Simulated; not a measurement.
# S2LuRb, LDA with spin-orbit coupling: a self-consistent calculation at fixed positions

Program: an electronic-structure code (development build), plane waves with its own PAW datasets. The cell is a known structure type with other elements put in, at an estimated volume. It was generated, and needn't be a real material.

## Input

Lengths are in Å, energies in eV and positions fractional. Keys for the starting density, mixing and convergence are left out.

```yaml
crystal:
  lattice:
    - [4.036189, 0.0, 0.0]
    - [-2.018094, 3.495446, 0.0]
    - [0.0, -2.330294, 7.635607]
  atoms:
    - { symbol: S, position: [0.2322, 0.4644, 0.6966] }
    - { symbol: S, position: [0.7678, 0.5356, 0.3034] }
    - { symbol: Lu, position: [0.5, 0.0, 0.5] }
    - { symbol: Rb, position: [0.0, 0.0, 0.0] }
kpoints:
  mp_grid: { grid: [5, 5, 3], shift: [0.0, 0.5, 0.0] }
magnetization:
  noncollinear: true
  spin_orbit: true
scf:
  occupations: { method: fermi_dirac }
hamiltonian:
  pseudopotentials: { kind: paw_fr }
  xc: lda
basis:
  ecutwfc: 420
```

## Result

- Free energy: -19427.0456 eV per cell, -4856.7614 eV per atom (its zero depends on the PAW datasets)
- Energy extrapolated to zero smearing: -19427.0456 eV per cell
- Valence electrons: 46
- k-points at the start of the run: 24
- Spin: spinor wavefunctions, with every site's spin moment under 0.01 μB

Electrons near each atom are the smooth valence density's integral over a sphere (radii in Å: S 1.32, Lu 1.40, Rb 1.40). The spheres may overlap, only waves up to 11 Å⁻¹ are summed, and the values aren't ionic charges.

| Atom | Electrons |
|---|---|
| S 1 | 5.32 |
| S 2 | 5.32 |
| Lu 3 | 22.77 |
| Rb 4 | 7.48 |

Long-wave Fourier components of the smooth valence density, as its integral over the cell times exp(-iG·r), in electrons:

| h k l | d, Å | Re | Im |
|---|---|---|---|
| 0 0 1 | 7.636 | -19.0 | 0.00 |
| 0 0 2 | 3.818 | 18.8 | 0.00 |
| 0 1 -1 | 3.455 | -12.8 | 0.00 |
| 1 -1 0 | 3.455 | -12.8 | 0.00 |
| 1 0 0 | 3.455 | -12.8 | 0.00 |
| 0 1 0 | 3.343 | 16.7 | 0.00 |
| 1 -1 1 | 3.343 | 16.7 | 0.00 |
| 1 0 -1 | 3.343 | 16.7 | 0.00 |
| 0 1 -2 | 2.984 | 26.0 | 0.00 |
| 1 0 1 | 2.984 | 26.0 | 0.00 |
| 1 -1 -1 | 2.984 | 26.0 | 0.00 |
| 0 1 1 | 2.779 | -10.2 | 0.00 |
| 1 -1 2 | 2.779 | -10.2 | 0.00 |
| 1 0 -2 | 2.779 | -10.2 | 0.00 |

This state isn't known to be the ground state.
